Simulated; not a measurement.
# Pb3Y6, r2SCAN: a self-consistent calculation at fixed positions

Program: an electronic-structure code (development build), plane waves with its own PAW datasets. The system is an isolated atom, molecule or cluster in a periodic box.

## Input

Lengths are in Å, energies in eV and positions fractional. Keys for the starting density, mixing and convergence are left out.

```yaml
crystal:
  lattice:
    - [16.959069, 0.0, 0.0]
    - [0.0, 16.036639, 0.0]
    - [0.0, 0.0, 16.636823]
  atoms:
    - { symbol: Pb, position: [0.537159962, 0.528131657, 0.517492076] }
    - { symbol: "Y", position: [0.437897179, 0.471384274, 0.356069032] }
    - { symbol: "Y", position: [0.678835228, 0.395480587, 0.546650758] }
    - { symbol: "Y", position: [0.420946799, 0.53313396, 0.670291602] }
    - { symbol: "Y", position: [0.653725576, 0.526044764, 0.359075798] }
    - { symbol: Pb, position: [0.513823954, 0.660361791, 0.327385551] }
    - { symbol: "Y", position: [0.637674171, 0.583754876, 0.672614449] }
    - { symbol: "Y", position: [0.45946457, 0.339638209, 0.545698901] }
    - { symbol: Pb, position: [0.321164772, 0.475575219, 0.513449237] }
kpoints:
  mp_grid: { grid: [1, 1, 1], shift: [0.0, 0.0, 0.0] }
magnetization:
  spin_polarized: false
scf:
  occupations: { method: fermi_dirac }
  lower_state_search: "off"
hamiltonian:
  pseudopotentials: { kind: paw }
  xc: r2scan
basis:
  ecutwfc: 500
```

## Result

- Free energy: -58906.9719 eV per cell, -6545.2191 eV per atom (its zero depends on the PAW datasets)
- Energy extrapolated to zero smearing: -58906.7590 eV per cell
- Valence electrons: 108
- k-points at the start of the run: 1
- Spin: not polarised

Electrons near each atom are the smooth valence density's integral over a sphere (radii in Å: Pb 1.40, Y 1.40). The spheres may overlap, only waves up to 11 Å⁻¹ are summed, and the values aren't ionic charges.

| Atom | Electrons |
|---|---|
| Pb 1 | 12.11 |
| Y 2 | 8.68 |
| Y 3 | 8.67 |
| Y 4 | 8.70 |
| Y 5 | 8.69 |
| Pb 6 | 11.95 |
| Y 7 | 8.67 |
| Y 8 | 8.69 |
| Pb 9 | 12.02 |

Long-wave Fourier components of the smooth valence density, as its integral over the cell times exp(-iG·r), in electrons:

| h k l | d, Å | Re | Im |
|---|---|---|---|
| 1 0 0 | 16.959 | -80.1 | 6.59 |
| 0 0 1 | 16.637 | -77.6 | -1.38 |
| 0 1 0 | 16.037 | -88.8 | 3.92 |
| 1 0 1 | 11.876 | 56.6 | 1.99 |
| 1 0 -1 | 11.876 | 55.4 | -6.18 |
| 1 1 0 | 11.652 | 59.5 | -10.2 |
| 1 -1 0 | 11.652 | 69.1 | 2.08 |
| 0 1 1 | 11.546 | 72.3 | 4.10 |
| 0 1 -1 | 11.546 | 56.7 | 6.38 |
| 1 1 1 | 9.544 | -52.2 | -1.34 |
| 1 1 -1 | 9.544 | -34.6 | -0.89 |
| 1 -1 1 | 9.544 | -40.9 | 0.99 |
| 1 -1 -1 | 9.544 | -54.3 | 3.89 |
| 2 0 0 | 8.479 | 26.2 | -5.13 |

This state isn't known to be the ground state.
